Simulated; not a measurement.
# Au2Ti2, PBE +U with spin-orbit coupling: a self-consistent calculation at fixed positions

Program: an electronic-structure code (development build), plane waves with its own PAW datasets. The cell is a known structure type with other elements put in, at an estimated volume. It was generated, and needn't be a real material.

## Input

Lengths are in Å, energies in eV and positions fractional. Keys for the starting density, mixing and convergence are left out.

```yaml
crystal:
  lattice:
    - [3.086326, 0.0, 0.0]
    - [0.0, 3.086326, 0.0]
    - [0.0, 0.0, 6.172652]
  atoms:
    - { symbol: Au, position: [0.0, 0.0, 0.0] }
    - { symbol: Au, position: [0.0, 0.0, 0.5] }
    - { symbol: Ti, position: [0.5, 0.5, 0.25], spin: 1, spin_axis: [1.0, 0.0, 0.0] }
    - { symbol: Ti, position: [0.5, 0.5, 0.75], spin: 1, spin_axis: [1.0, 0.0, 0.0] }
kpoints:
  mp_grid: { grid: [6, 6, 3], shift: [0.0, 0.0, 0.0] }
magnetization:
  noncollinear: true
  spin_orbit: true
scf:
  occupations: { method: methfessel_paxton, width: 0.281 }
hamiltonian:
  pseudopotentials: { kind: paw_fr }
  xc: pbe
  hubbard:
    projectors: all-electron-ortho-atomic
    sites: [{ species: Ti, l: d, u_eff: 4.52 }]
basis:
  ecutwfc: 420
```

## Result

- Free energy: -31365.7311 eV per cell, -7841.4328 eV per atom (its zero depends on the PAW datasets)
- Energy extrapolated to zero smearing: -31365.7319 eV per cell
- Valence electrons: 62
- k-points at the start of the run: 108 (the crystal's symmetry wasn't imposed)
- Spin: spinor wavefunctions
- Total spin moment of the cell: about (3.9, 0.0, 0.0) μB

Electrons near each atom are the smooth valence density's integral over a sphere (radii in Å: Au 1.40, Ti 1.40). The spheres may overlap, only waves up to 11 Å⁻¹ are summed, and the values aren't ionic charges. The spin moments are the program's own, under a smooth weight round each atom that overlaps its neighbours', so an atom can show some of a neighbour's spin and they needn't add up to the total.

| Atom | Electrons | Spin moment (x, y, z), μB |
|---|---|---|
| Au 1 | 18.31 | 0.19, 0.00, 0.00 |
| Au 2 | 18.31 | 0.19, 0.00, 0.00 |
| Ti 3 | 11.21 | 1.38, 0.04, 0.00 |
| Ti 4 | 11.21 | 1.38, -0.04, 0.00 |

Eigenvalues of the Hubbard occupation matrices (spin and orbital together):

- Ti 3 3d: 0.06 0.06 0.14 0.15 0.15 0.17 0.26 0.26 0.85 0.89
- Ti 4 3d: 0.06 0.06 0.14 0.15 0.15 0.17 0.26 0.26 0.85 0.89

Long-wave Fourier components of the smooth valence density, as its integral over the cell times exp(-iG·r), in electrons:

| h k l | d, Å | Re | Im |
|---|---|---|---|
| 0 0 2 | 3.086 | 9.02 | 0.00 |
| 0 1 0 | 3.086 | 8.98 | 0.00 |
| 1 0 0 | 3.086 | 8.98 | 0.00 |
| 0 1 2 | 2.182 | 26.8 | 0.00 |
| 0 1 -2 | 2.182 | 26.8 | 0.00 |
| 1 0 2 | 2.182 | 26.8 | 0.00 |
| 1 0 -2 | 2.182 | 26.8 | 0.00 |
| 1 1 0 | 2.182 | 26.9 | 0.00 |
| 1 -1 0 | 2.182 | 26.9 | 0.00 |
| 1 1 2 | 1.782 | 2.94 | 0.00 |
| 1 1 -2 | 1.782 | 2.94 | 0.00 |
| 1 -1 2 | 1.782 | 2.94 | 0.00 |
| 1 -1 -2 | 1.782 | 2.94 | 0.00 |
| 0 0 4 | 1.543 | 14.7 | 0.00 |

A later search on this cell and these settings reached a lower state, so the state above isn't the ground state.
